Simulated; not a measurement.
# Rb2NaCrF6, PBE: a self-consistent calculation at fixed positions

Program: an electronic-structure code (development build), plane waves with its own PAW datasets. The cell is strained, with displaced atoms. It was generated, and needn't be a real material.

## Input

Lengths are in Å, energies in eV and positions fractional. Keys for the starting density, mixing and convergence are left out.

```yaml
crystal:
  lattice:
    - [0.048247, 4.100749, 4.169838]
    - [4.317225, -0.048417, 4.266502]
    - [4.347247, 4.227435, -0.07844]
  atoms:
    - { symbol: Rb, position: [0.262128, 0.231379, 0.2549] }
    - { symbol: Rb, position: [0.745584, 0.751662, 0.759016] }
    - { symbol: Na, position: [0.52838, 0.518737, 0.479505] }
    - { symbol: Cr, position: [0.998387, 0.003476, 0.997264] }
    - { symbol: F, position: [0.766241, 0.212195, 0.217121] }
    - { symbol: F, position: [0.244085, 0.764287, 0.234072] }
    - { symbol: F, position: [0.23839, 0.757637, 0.773941] }
    - { symbol: F, position: [0.758642, 0.218446, 0.779736] }
    - { symbol: F, position: [0.23032, 0.241762, 0.756267] }
    - { symbol: F, position: [0.775044, 0.789503, 0.23162] }
kpoints:
  mp_grid: { grid: [4, 4, 4], shift: [0.0, 0.0, 0.0] }
magnetization:
  spin_polarized: false
scf:
  occupations: { method: tetrahedron }
  lower_state_search: "off"
hamiltonian:
  pseudopotentials: { kind: paw }
  xc: pbe
basis:
  ecutwfc: 420
```

## Result

- Free energy: -16258.1130 eV per cell, -1625.8113 eV per atom (its zero depends on the PAW datasets)
- Valence electrons: 83
- k-points at the start of the run: 36
- Spin: not polarised

Electrons near each atom are the smooth valence density's integral over a sphere (radii in Å: Rb 1.40, Na 1.40, Cr 1.40, F 0.96). The spheres may overlap, only waves up to 11 Å⁻¹ are summed, and the values aren't ionic charges.

| Atom | Electrons |
|---|---|
| Rb 1 | 7.47 |
| Rb 2 | 7.47 |
| Na 3 | 8.41 |
| Cr 4 | 14.18 |
| F 5 | 6.73 |
| F 6 | 6.70 |
| F 7 | 6.70 |
| F 8 | 6.72 |
| F 9 | 6.69 |
| F 10 | 6.74 |

Long-wave Fourier components of the smooth valence density, as the integral over the cell of the density times exp(-iG·r), in electrons:

| h k l | d, Å | Re | Im |
|---|---|---|---|
| 0 0 1 | 4.999 | 9.26 | -0.73 |
| 0 1 0 | 4.952 | 10.3 | 0.81 |
| 1 1 1 | 4.875 | 9.90 | 1.44 |
| 1 0 0 | 4.802 | 6.75 | 1.34 |
| 0 1 1 | 4.308 | 20.0 | -2.18 |
| 1 1 0 | 4.255 | 19.4 | 0.33 |
| 1 0 1 | 4.185 | 19.4 | 1.80 |
| 0 1 -1 | 3.047 | 14.0 | 0.00 |
| 1 2 1 | 3.034 | 14.8 | -1.36 |
| 1 1 2 | 3.030 | 14.4 | -1.91 |
| 1 0 -1 | 3.020 | 13.6 | -0.48 |
| 1 -1 0 | 2.974 | 13.5 | 2.02 |
| 2 1 1 | 2.924 | 13.1 | -0.36 |
| 0 1 2 | 2.608 | -1.72 | -1.55 |

This state isn't known to be the ground state. Spin polarisation was switched off, and a magnetic state may lie much lower.
